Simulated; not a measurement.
# GaHGeCa, B3LYP: a self-consistent calculation at fixed positions

Program: an electronic-structure code (development build), plane waves with its own PAW datasets. The cell matches entry 4124018 of the Crystallography Open Database, at 0.994 times its volume per atom.

## Input

Lengths are in Å, energies in eV and positions fractional. Keys for the starting density, mixing and convergence are left out.

```yaml
crystal:
  lattice:
    - [2.070951, 3.586987, 0.0]
    - [-2.070951, 3.586987, 0.0]
    - [0.0, 0.0, 4.789095]
  atoms:
    - { symbol: Ga, position: [0.6667, 0.6666, 0.5652] }
    - { symbol: H, position: [0.6667, 0.6666, 0.9293] }
    - { symbol: Ge, position: [0.3333, 0.3334, 0.4243] }
    - { symbol: Ca, position: [0.0, 0.0, 0.0] }
kpoints:
  mp_grid: { grid: [3, 3, 2], shift: [0, 0, 0] }
magnetization:
  spin_polarized: false
scf:
  occupations: { method: fermi_dirac }
hamiltonian:
  pseudopotentials: { kind: paw }
  xc: b3lyp
basis:
  ecutwfc: 420
```

## Result

The hybrid ran on the mesh above. Its free energy and density were then corrected to a 5×5×4 mesh, by adding the change that a BLYP run showed between the two meshes.

- Free energy: -9936.4264 eV per cell, -2484.1066 eV per atom (its zero depends on the PAW datasets)
- Valence electrons: 38
- k-points at the start of the run: 8
- Spin: not polarised

Electrons near each atom are the smooth valence density's integral over a sphere (radii in Å: Ga 1.40, H 0.66, Ge 1.40, Ca 1.40). The spheres may overlap, only waves up to 11 Å⁻¹ are summed, and the values aren't ionic charges.

| Atom | Electrons |
|---|---|
| Ga 1 | 12.27 |
| H 2 | 0.68 |
| Ge 3 | 13.14 |
| Ca 4 | 8.43 |

Long-wave Fourier components of the smooth valence density, as its integral over the cell times exp(-iG·r), in electrons:

| h k l | d, Å | Re | Im |
|---|---|---|---|
| 0 0 1 | 4.789 | -12.4 | -0.71 |
| 0 1 0 | 3.587 | -4.44 | -0.01 |
| 1 1 0 | 3.587 | -4.43 | 0.01 |
| 1 0 0 | 3.587 | -4.43 | -0.01 |
| 0 1 1 | 2.871 | 6.22 | 1.05 |
| 0 1 -1 | 2.871 | 20.5 | 0.52 |
| 1 0 1 | 2.871 | 6.21 | 1.05 |
| 1 0 -1 | 2.871 | 20.4 | 0.52 |
| 1 1 1 | 2.871 | 20.4 | -0.52 |
| 1 1 -1 | 2.871 | 6.21 | -1.05 |
| 0 0 2 | 2.394 | 15.2 | 1.43 |
| 1 2 0 | 2.071 | 18.8 | 0.00 |
| 1 -1 0 | 2.071 | 18.8 | 0.00 |
| 2 1 0 | 2.071 | 18.8 | 0.00 |

This state isn't known to be the ground state.
